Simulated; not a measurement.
# F6SiSr2, r2SCAN: a self-consistent calculation at fixed positions

Program: an electronic-structure code (development build), plane waves with its own PAW datasets. The cell is a slab in vacuum. It was generated, and needn't be a real material.

## Input

Lengths are in Å, energies in eV and positions fractional. Keys for the starting density, mixing and convergence are left out.

```yaml
crystal:
  lattice:
    - [5.6878, 0.0, 0.0]
    - [0.053173, -8.05431, 0.0]
    - [0.0, 0.0, 15.619586]
  atoms:
    - { symbol: F, position: [0.908505, 0.305325, 0.026391] }
    - { symbol: F, position: [0.555967, 0.610439, 0.156045] }
    - { symbol: F, position: [0.867365, 0.908659, 0.042875] }
    - { symbol: F, position: [0.679359, 0.108838, 0.123056] }
    - { symbol: F, position: [0.086088, 0.085884, 0.11902] }
    - { symbol: F, position: [0.168946, 0.616529, 0.136788] }
    - { symbol: Si, position: [0.92535, 0.07008, 0.044968] }
    - { symbol: Sr, position: [0.372065, 0.350881, 0.053128] }
    - { symbol: Sr, position: [0.360668, 0.859689, 0.023956] }
kpoints:
  mp_grid: { grid: [3, 3, 1], shift: [0.5, 0.5, 0.0] }
magnetization:
  spin_polarized: false
scf:
  occupations: { method: fermi_dirac }
  lower_state_search: "off"
hamiltonian:
  pseudopotentials: { kind: paw }
  xc: r2scan
basis:
  ecutwfc: 500
```

## Result

- Free energy: -12609.7274 eV per cell, -1401.0808 eV per atom (its zero depends on the PAW datasets)
- Energy extrapolated to zero smearing: -12609.6875 eV per cell
- Valence electrons: 66
- k-points at the start of the run: 5
- Spin: not polarised

Electrons near each atom are the smooth valence density's integral over a sphere (radii in Å: F 0.96, Si 1.40, Sr 1.40). The spheres may overlap, only waves up to 11 Å⁻¹ are summed, and the values aren't ionic charges.

| Atom | Electrons |
|---|---|
| F 1 | 6.72 |
| F 2 | 6.60 |
| F 3 | 7.02 |
| F 4 | 6.73 |
| F 5 | 6.93 |
| F 6 | 6.61 |
| Si 7 | 8.77 |
| Sr 8 | 7.86 |
| Sr 9 | 7.88 |

Long-wave Fourier components of the smooth valence density, as its integral over the cell times exp(-iG·r), in electrons:

| h k l | d, Å | Re | Im |
|---|---|---|---|
| 0 0 1 | 15.620 | 53.9 | -29.7 |
| 0 1 0 | 8.054 | 7.22 | -3.16 |
| 0 0 2 | 7.810 | 26.3 | -42.1 |
| 0 1 1 | 7.159 | 8.62 | -4.36 |
| 0 1 -1 | 7.159 | 7.64 | -4.23 |
| 1 0 0 | 5.688 | 2.56 | -2.17 |
| 0 1 2 | 5.607 | 7.55 | -8.54 |
| 0 1 -2 | 5.607 | 10.6 | -3.34 |
| 1 0 1 | 5.344 | 2.67 | -1.09 |
| 1 0 -1 | 5.344 | 4.50 | -2.48 |
| 0 0 3 | 5.207 | 1.45 | -33.4 |
| 1 1 0 | 4.660 | 13.9 | 1.14 |
| 1 -1 0 | 4.632 | 2.87 | 13.2 |
| 1 0 2 | 4.598 | 3.73 | -1.51 |

This state isn't known to be the ground state.
